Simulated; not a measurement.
# Au8Se8, PBE: a self-consistent calculation at fixed positions

Program: an electronic-structure code (development build), plane waves with its own PAW datasets. The cell is a known structure type with other elements put in, at an estimated volume. It was generated, and needn't be a real material.

## Input

Lengths are in Å, energies in eV and positions fractional. Keys for the starting density, mixing and convergence are left out.

```yaml
crystal:
  lattice:
    - [7.03652, 0.0, 0.0]
    - [0.0, 7.03652, 0.0]
    - [0.0, 0.0, 7.232991]
  atoms:
    - { symbol: Au, position: [0.475, 0.25, 0.0] }
    - { symbol: Au, position: [0.75, 0.475, 0.5] }
    - { symbol: Au, position: [0.525, 0.75, 0.0] }
    - { symbol: Au, position: [0.25, 0.525, 0.5] }
    - { symbol: Au, position: [0.0, 0.0, 0.25] }
    - { symbol: Au, position: [0.0, 0.0, 0.75] }
    - { symbol: Au, position: [0.0, 0.5, 0.0] }
    - { symbol: Au, position: [0.5, 0.0, 0.5] }
    - { symbol: Se, position: [0.2, 0.32, 0.22] }
    - { symbol: Se, position: [0.68, 0.2, 0.72] }
    - { symbol: Se, position: [0.8, 0.68, 0.22] }
    - { symbol: Se, position: [0.32, 0.8, 0.72] }
    - { symbol: Se, position: [0.8, 0.68, 0.78] }
    - { symbol: Se, position: [0.32, 0.8, 0.28] }
    - { symbol: Se, position: [0.2, 0.32, 0.78] }
    - { symbol: Se, position: [0.68, 0.2, 0.28] }
kpoints:
  mp_grid: { grid: [3, 3, 3], shift: [0.5, 0.5, 0.5] }
magnetization:
  spin_polarized: false
scf:
  occupations: { method: fermi_dirac, width: 0.1074 }
  lower_state_search: "off"
hamiltonian:
  pseudopotentials: { kind: paw }
  xc: pbe
basis:
  ecutwfc: 420
```

## Result

- Free energy: -148947.1819 eV per cell, -9309.1989 eV per atom (its zero depends on the PAW datasets)
- Energy extrapolated to zero smearing: -148947.0833 eV per cell
- Valence electrons: 280
- k-points at the start of the run: 6
- Spin: not polarised

Electrons near each atom are the smooth valence density's integral over a sphere (radii in Å: Au 1.40, Se 1.40). The spheres may overlap, only waves up to 11 Å⁻¹ are summed, and the values aren't ionic charges.

| Atom | Electrons |
|---|---|
| Au 1 | 17.94 |
| Au 2 | 17.94 |
| Au 3 | 17.94 |
| Au 4 | 17.94 |
| Au 5 | 17.78 |
| Au 6 | 17.78 |
| Au 7 | 18.03 |
| Au 8 | 18.03 |
| Se 9 | 15.13 |
| Se 10 | 15.13 |
| Se 11 | 15.13 |
| Se 12 | 15.13 |
| Se 13 | 15.13 |
| Se 14 | 15.13 |
| Se 15 | 15.13 |
| Se 16 | 15.13 |

Long-wave Fourier components of the smooth valence density, as the integral over the cell of the density times exp(-iG·r), in electrons:

| h k l | d, Å | Re | Im |
|---|---|---|---|
| 0 1 0 | 7.037 | -6.39 | 0.00 |
| 1 0 0 | 7.037 | -6.39 | 0.00 |
| 0 1 1 | 5.044 | -7.85 | 0.00 |
| 0 1 -1 | 5.044 | -7.85 | 0.00 |
| 1 0 1 | 5.044 | 7.85 | 0.00 |
| 1 0 -1 | 5.044 | 7.85 | 0.00 |
| 1 1 0 | 4.976 | -14.2 | 0.00 |
| 1 -1 0 | 4.976 | -14.2 | 0.00 |
| 1 1 1 | 4.099 | -25.4 | 0.00 |
| 1 1 -1 | 4.099 | -25.4 | 0.00 |
| 1 -1 1 | 4.099 | 25.4 | 0.00 |
| 1 -1 -1 | 4.099 | 25.4 | 0.00 |
| 0 0 2 | 3.616 | -35.7 | 0.00 |
| 0 2 0 | 3.518 | -17.0 | 0.00 |

This state isn't known to be the ground state.
